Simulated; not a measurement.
# O6Na3Tl3, PBEsol: a self-consistent calculation at fixed positions

Program: an electronic-structure code (development build), plane waves with its own PAW datasets. The cell is a slab in vacuum. It was generated, and needn't be a real material.

## Input

Lengths are in Å, energies in eV and positions fractional. Keys for the starting density, mixing and convergence are left out.

```yaml
crystal:
  lattice:
    - [5.857142, 0.0, 0.0]
    - [-1.001857, 3.362965, 0.0]
    - [0.0, 0.0, 24.39698142]
  atoms:
    - { symbol: O, position: [0.750775, 0.32576, 0.33583015] }
    - { symbol: O, position: [0.630891, 0.735816, 0.45636292] }
    - { symbol: O, position: [0.541566, 0.211353, 0.57798276] }
    - { symbol: O, position: [0.200413, 0.029743, 0.39515555] }
    - { symbol: O, position: [0.085235, 0.468799, 0.5159454] }
    - { symbol: O, position: [0.005813, 0.922594, 0.63349685] }
    - { symbol: Na, position: [0.47932, 0.665152, 0.36436587] }
    - { symbol: Na, position: [0.359194, 0.118543, 0.48588832] }
    - { symbol: Na, position: [0.275361, 0.587258, 0.60541299] }
    - { symbol: Tl, position: [0.910906, 0.387835, 0.42216113] }
    - { symbol: Tl, position: [0.815952, 0.846032, 0.54891799] }
    - { symbol: Tl, position: [0.739106, 0.266092, 0.66416985] }
kpoints:
  mp_grid: { grid: [3, 5, 1], shift: [0.0, 0.0, 0.0] }
magnetization:
  spin_polarized: false
scf:
  occupations: { method: fermi_dirac }
hamiltonian:
  pseudopotentials: { kind: paw }
  xc: pbesol
basis:
  ecutwfc: 420
```

## Result

- Free energy: -41672.4224 eV per cell, -3472.7019 eV per atom (its zero depends on the PAW datasets)
- Energy extrapolated to zero smearing: -41672.2210 eV per cell
- Valence electrons: 102
- k-points at the start of the run: 8
- Spin: not polarised

Electrons near each atom are the smooth valence density's integral over a sphere (radii in Å: O 0.95, Na 1.40, Tl 1.40). The spheres may overlap, only waves up to 11 Å⁻¹ are summed, and the values aren't ionic charges.

| Atom | Electrons |
|---|---|
| O 1 | 5.30 |
| O 2 | 5.44 |
| O 3 | 5.49 |
| O 4 | 5.38 |
| O 5 | 5.46 |
| O 6 | 5.48 |
| Na 7 | 8.33 |
| Na 8 | 8.40 |
| Na 9 | 8.39 |
| Tl 10 | 11.10 |
| Tl 11 | 11.15 |
| Tl 12 | 11.22 |

Long-wave Fourier components of the smooth valence density, as its integral over the cell times exp(-iG·r), in electrons:

| h k l | d, Å | Re | Im |
|---|---|---|---|
| 0 0 1 | 24.397 | -80.8 | 4.23 |
| 0 0 2 | 12.198 | 33.0 | -4.02 |
| 0 0 3 | 8.132 | 8.43 | 0.20 |
| 0 0 4 | 6.099 | -21.7 | 2.51 |
| 1 0 0 | 5.613 | 1.12 | 13.3 |
| 1 0 1 | 5.470 | -4.88 | -2.95 |
| 1 0 -1 | 5.470 | 1.65 | -11.2 |
| 1 0 2 | 5.099 | 5.31 | -8.83 |
| 1 0 -2 | 5.099 | -0.45 | -0.18 |
| 0 0 5 | 4.879 | 11.0 | -1.36 |
| 1 0 3 | 4.620 | -1.81 | 8.58 |
| 1 0 -3 | 4.620 | -2.63 | 8.71 |
| 1 0 4 | 4.130 | -1.99 | 3.99 |
| 1 0 -4 | 4.130 | 2.71 | -7.03 |

This state isn't known to be the ground state.
